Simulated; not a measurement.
# Fe2Cr2O6, PBEsol +U: a self-consistent calculation at fixed positions

Program: an electronic-structure code (development build), plane waves with its own PAW datasets. The cell is a known structure type with other elements put in, at an estimated volume. It was generated, and needn't be a real material. It carries a charge of +2 e.

## Input

Lengths are in Å, energies in eV and positions fractional. Keys for the starting density, mixing and convergence are left out.

```yaml
crystal:
  lattice:
    - [0.0, -2.82874849, 4.14969396]
    - [2.3123551, -1.62937624, -4.14969396]
    - [3.14135932, 1.62937624, 4.14969396]
  atoms:
    - { symbol: Fe, position: [0.642, 0.358, 0.074], spin: -4.0 }
    - { symbol: Fe, position: [0.358, 0.642, 0.926], spin: -4.0 }
    - { symbol: Cr, position: [0.858, 0.142, 0.426], spin: 3.0 }
    - { symbol: Cr, position: [0.142, 0.858, 0.574], spin: 3.0 }
    - { symbol: O, position: [0.055, 0.555, 0.75] }
    - { symbol: O, position: [0.445, 0.25, 0.75] }
    - { symbol: O, position: [0.75, 0.945, 0.75] }
    - { symbol: O, position: [0.945, 0.445, 0.25] }
    - { symbol: O, position: [0.555, 0.75, 0.25] }
    - { symbol: O, position: [0.25, 0.055, 0.25] }
kpoints:
  mp_grid: { grid: [4, 4, 4], shift: [0.0, 0.0, 0.5] }
magnetization:
  spin_polarized: true
scf:
  occupations: { method: methfessel_paxton, width: 0.2419 }
hamiltonian:
  pseudopotentials: { kind: paw }
  xc: pbesol
  hubbard:
    projectors: all-electron-ortho-atomic
    sites:
      - { species: Cr, l: d, u_eff: 6.8 }
      - { species: Fe, l: d, u_eff: 2.39 }
      - { species: O, l: p, u_eff: 0.0 }
    v: [{ species: [Cr, O], l: [d, p], v: 0.56, r_cut: 2.315 }]
total_charge: 2
basis:
  ecutwfc: 420
```

## Result

- Free energy: -18973.6285 eV per cell, -1897.3629 eV per atom (its zero depends on the PAW datasets)
- Energy extrapolated to zero smearing: -18973.6303 eV per cell
- Valence electrons: 94
- k-points at the start of the run: 12
- Spin: collinear
- Total spin moment of the cell: about -14.0 μB

Electrons near each atom are the smooth valence density's integral over a sphere (radii in Å: Fe 1.40, Cr 1.40, O 0.95). The spheres may overlap, only waves up to 11 Å⁻¹ are summed, and the values aren't ionic charges. The spin moments are the program's own, from other spheres that don't overlap.

| Atom | Electrons | Spin moment, μB |
|---|---|---|
| Fe 1 | 15.66 | -3.61 |
| Fe 2 | 15.66 | -3.61 |
| Cr 3 | 13.64 | -2.47 |
| Cr 4 | 13.64 | -2.47 |
| O 5 | 5.61 | 0.05 |
| O 6 | 5.61 | 0.05 |
| O 7 | 5.61 | 0.05 |
| O 8 | 5.61 | 0.05 |
| O 9 | 5.61 | 0.05 |
| O 10 | 5.61 | 0.05 |

Long-wave Fourier components of the smooth valence density, as the integral over the cell of the density times exp(-iG·r), in electrons:

| h k l | d, Å | Re | Im |
|---|---|---|---|
| 0 0 1 | 4.619 | 3.56 | 0.00 |
| 1 0 0 | 4.150 | -2.46 | 0.00 |
| 1 -1 1 | 4.150 | -2.46 | 0.00 |
| 0 1 0 | 4.150 | -2.46 | 0.00 |
| 0 1 -1 | 3.684 | -12.7 | 0.00 |
| 1 0 1 | 3.684 | -12.7 | 0.00 |
| 1 -1 0 | 3.684 | -12.7 | 0.00 |
| 1 0 -1 | 2.710 | -31.9 | 0.00 |
| 0 1 1 | 2.710 | -31.9 | 0.00 |
| 1 -1 2 | 2.710 | -31.9 | 0.00 |
| 2 -1 1 | 2.511 | 24.9 | 0.00 |
| 1 -2 1 | 2.511 | 24.9 | 0.00 |
| 1 1 0 | 2.511 | 24.9 | 0.00 |
| 0 1 -2 | 2.337 | 0.91 | 0.00 |

This state isn't known to be the ground state.
